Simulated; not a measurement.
# Ge4Co12, a composed functional: a self-consistent calculation at fixed positions

Program: an electronic-structure code (development build), plane waves with its own PAW datasets. The cell is a known structure type with other elements put in, then strained and with its atoms displaced. It was generated, and needn't be a real material.

## Input

Lengths are in Å, energies in eV and positions fractional. Keys for the starting density, mixing and convergence are left out.

```yaml
crystal:
  lattice:
    - [5.062544, -0.008268, 0.062403]
    - [-0.008268, 5.01584, 0.025233]
    - [0.089927, 0.036363, 7.053991]
  atoms:
    - { symbol: Ge, position: [0.026986, 0.484001, 0.255008] }
    - { symbol: Ge, position: [0.486437, 0.008638, 0.259096] }
    - { symbol: Ge, position: [0.487806, 0.992719, 0.738437] }
    - { symbol: Ge, position: [0.012513, 0.496765, 0.73963] }
    - { symbol: Co, position: [0.226988, 0.719777, 0.009194] }
    - { symbol: Co, position: [0.262149, 0.232246, 0.98353] }
    - { symbol: Co, position: [0.751276, 0.267912, 0.005274] }
    - { symbol: Co, position: [0.738972, 0.774109, 0.99296] }
    - { symbol: Co, position: [0.030897, 0.007012, 0.259273] }
    - { symbol: Co, position: [0.503746, 0.504151, 0.747782] }
    - { symbol: Co, position: [0.024091, 0.02121, 0.763088] }
    - { symbol: Co, position: [0.532602, 0.488924, 0.260497] }
    - { symbol: Co, position: [0.271347, 0.798829, 0.498434] }
    - { symbol: Co, position: [0.206294, 0.282028, 0.50858] }
    - { symbol: Co, position: [0.711303, 0.229379, 0.520242] }
    - { symbol: Co, position: [0.793262, 0.718884, 0.501809] }
kpoints:
  mp_grid: { grid: [4, 4, 3], shift: [0.5, 0.0, 0.0] }
magnetization:
  spin_polarized: false
scf:
  occupations: { method: fermi_dirac }
  lower_state_search: "off"
hamiltonian:
  pseudopotentials: { kind: paw }
  xc:
    exchange: { pbe: { weight: 1.0, kappa: 0.968, mu: 0.1948 } }
    correlation: pbesol
basis:
  ecutwfc: 420
```

## Result

- Free energy: -78635.3218 eV per cell, -4914.7076 eV per atom (its zero depends on the PAW datasets)
- Energy extrapolated to zero smearing: -78634.8574 eV per cell
- Valence electrons: 260
- k-points at the start of the run: 24
- Spin: not polarised

Electrons near each atom are the smooth valence density's integral over a sphere (radii in Å: Ge 1.40, Co 1.39). The spheres may overlap, only waves up to 11 Å⁻¹ are summed, and the values aren't ionic charges.

| Atom | Electrons |
|---|---|
| Ge 1 | 13.58 |
| Ge 2 | 13.55 |
| Ge 3 | 13.69 |
| Ge 4 | 13.72 |
| Co 5 | 17.08 |
| Co 6 | 17.18 |
| Co 7 | 17.03 |
| Co 8 | 16.95 |
| Co 9 | 17.11 |
| Co 10 | 17.14 |
| Co 11 | 17.23 |
| Co 12 | 17.04 |
| Co 13 | 17.29 |
| Co 14 | 17.41 |
| Co 15 | 17.19 |
| Co 16 | 17.07 |

Long-wave Fourier components of the smooth valence density, as its integral over the cell times exp(-iG·r), in electrons:

| h k l | d, Å | Re | Im |
|---|---|---|---|
| 0 0 1 | 7.052 | -3.80 | 3.80 |
| 1 0 0 | 5.061 | 2.34 | -6.85 |
| 0 1 0 | 5.016 | -0.10 | -5.71 |
| 1 0 1 | 4.162 | -0.42 | 0.04 |
| 0 1 1 | 4.107 | 1.63 | 0.45 |
| 0 1 -1 | 4.068 | -1.59 | -0.03 |
| 1 0 -1 | 4.064 | -0.48 | 1.23 |
| 1 -1 0 | 3.569 | 9.09 | -8.07 |
| 1 1 0 | 3.557 | 8.47 | -7.22 |
| 0 0 2 | 3.526 | 12.1 | 0.76 |
| 1 1 1 | 3.208 | 3.04 | 1.76 |
| 1 -1 1 | 3.198 | -1.14 | 6.13 |
| 1 -1 -1 | 3.171 | 8.18 | 0.99 |
| 1 1 -1 | 3.144 | 2.89 | 6.63 |

This state isn't known to be the ground state.
